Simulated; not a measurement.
# Tm4Pt8, PBE: a self-consistent calculation at fixed positions

Program: an electronic-structure code (development build), plane waves with its own PAW datasets. The cell matches entry 2310232 of the Crystallography Open Database, at 0.981 times its volume per atom.

## Input

Lengths are in Å, energies in eV and positions fractional. Keys for the starting density, mixing and convergence are left out.

```yaml
crystal:
  lattice:
    - [0.0, 3.75424511, 3.75424511]
    - [7.50849022, 0.0, 7.50849022]
    - [3.75424511, 3.75424511, 0.0]
  atoms:
    - { symbol: Tm, position: [0.0, 0.0, 0.0], spin: 2.0 }
    - { symbol: Tm, position: [0.0, 0.5, 0.0], spin: 2.0 }
    - { symbol: Tm, position: [0.25, 0.125, 0.25], spin: 2.0 }
    - { symbol: Tm, position: [0.25, 0.625, 0.25], spin: 2.0 }
    - { symbol: Pt, position: [0.625, 0.3125, 0.625], spin: 0.0 }
    - { symbol: Pt, position: [0.625, 0.8125, 0.625], spin: 0.0 }
    - { symbol: Pt, position: [0.125, 0.3125, 0.625], spin: 0.0 }
    - { symbol: Pt, position: [0.125, 0.8125, 0.625], spin: 0.0 }
    - { symbol: Pt, position: [0.625, 0.3125, 0.125], spin: 0.0 }
    - { symbol: Pt, position: [0.625, 0.8125, 0.125], spin: 0.0 }
    - { symbol: Pt, position: [0.625, 0.0625, 0.625], spin: 0.0 }
    - { symbol: Pt, position: [0.625, 0.5625, 0.625], spin: 0.0 }
kpoints:
  mp_grid: { grid: [4, 2, 4], shift: [0.0, 0.5, 0.0] }
magnetization:
  spin_polarized: true
scf:
  occupations: { method: gaussian, width: 0.0323 }
hamiltonian:
  pseudopotentials: { kind: paw }
  xc: pbe
basis:
  ecutwfc: 420
```

## Result

- Free energy: -151842.0183 eV per cell, -12653.5015 eV per atom (its zero depends on the PAW datasets)
- Energy extrapolated to zero smearing: -151842.0017 eV per cell
- Valence electrons: 236
- k-points at the start of the run: 5
- Spin: collinear

Electrons near each atom are the smooth valence density's integral over a sphere (radii in Å: Tm 1.40, Pt 1.40). The spheres may overlap, only waves up to 11 Å⁻¹ are summed, and the values aren't ionic charges. The spin moments are the program's own, from other spheres that don't overlap.

| Atom | Electrons | Spin moment, μB |
|---|---|---|
| Tm 1 | 20.96 | 1.41 |
| Tm 2 | 20.96 | 1.41 |
| Tm 3 | 20.96 | 1.41 |
| Tm 4 | 20.96 | 1.41 |
| Pt 5 | 17.32 | 0.04 |
| Pt 6 | 17.32 | 0.04 |
| Pt 7 | 17.32 | 0.04 |
| Pt 8 | 17.32 | 0.04 |
| Pt 9 | 17.32 | 0.04 |
| Pt 10 | 17.32 | 0.04 |
| Pt 11 | 17.31 | 0.06 |
| Pt 12 | 17.31 | 0.06 |

Long-wave Fourier components of the smooth valence density, as its integral over the cell times exp(-iG·r), in electrons:

| h k l | d, Å | Re | Im |
|---|---|---|---|
| 0 0 1 | 4.335 | -2.24 | 2.24 |
| 0 2 0 | 4.335 | -2.26 | 2.26 |
| 1 0 0 | 4.335 | -2.24 | 2.24 |
| 1 2 1 | 4.335 | -2.24 | -2.24 |
| 0 2 -1 | 2.655 | 58.1 | 0.00 |
| 1 0 -1 | 2.655 | 58.1 | 0.00 |
| 1 2 2 | 2.655 | 58.1 | 0.00 |
| 1 4 1 | 2.655 | 58.1 | 0.00 |
| 1 -2 0 | 2.655 | 58.1 | 0.00 |
| 2 2 1 | 2.655 | 58.1 | 0.00 |
| 0 2 2 | 2.264 | 48.0 | 48.0 |
| 0 4 1 | 2.264 | 48.0 | 48.0 |
| 1 0 2 | 2.264 | 48.0 | 48.0 |
| 1 2 -1 | 2.264 | 48.0 | -48.0 |

A later search on this cell and these settings reached a state 7.0 meV per atom lower, so the state above isn't the ground state. An open f shell has many self-consistent states, and a run often ends in a higher one.
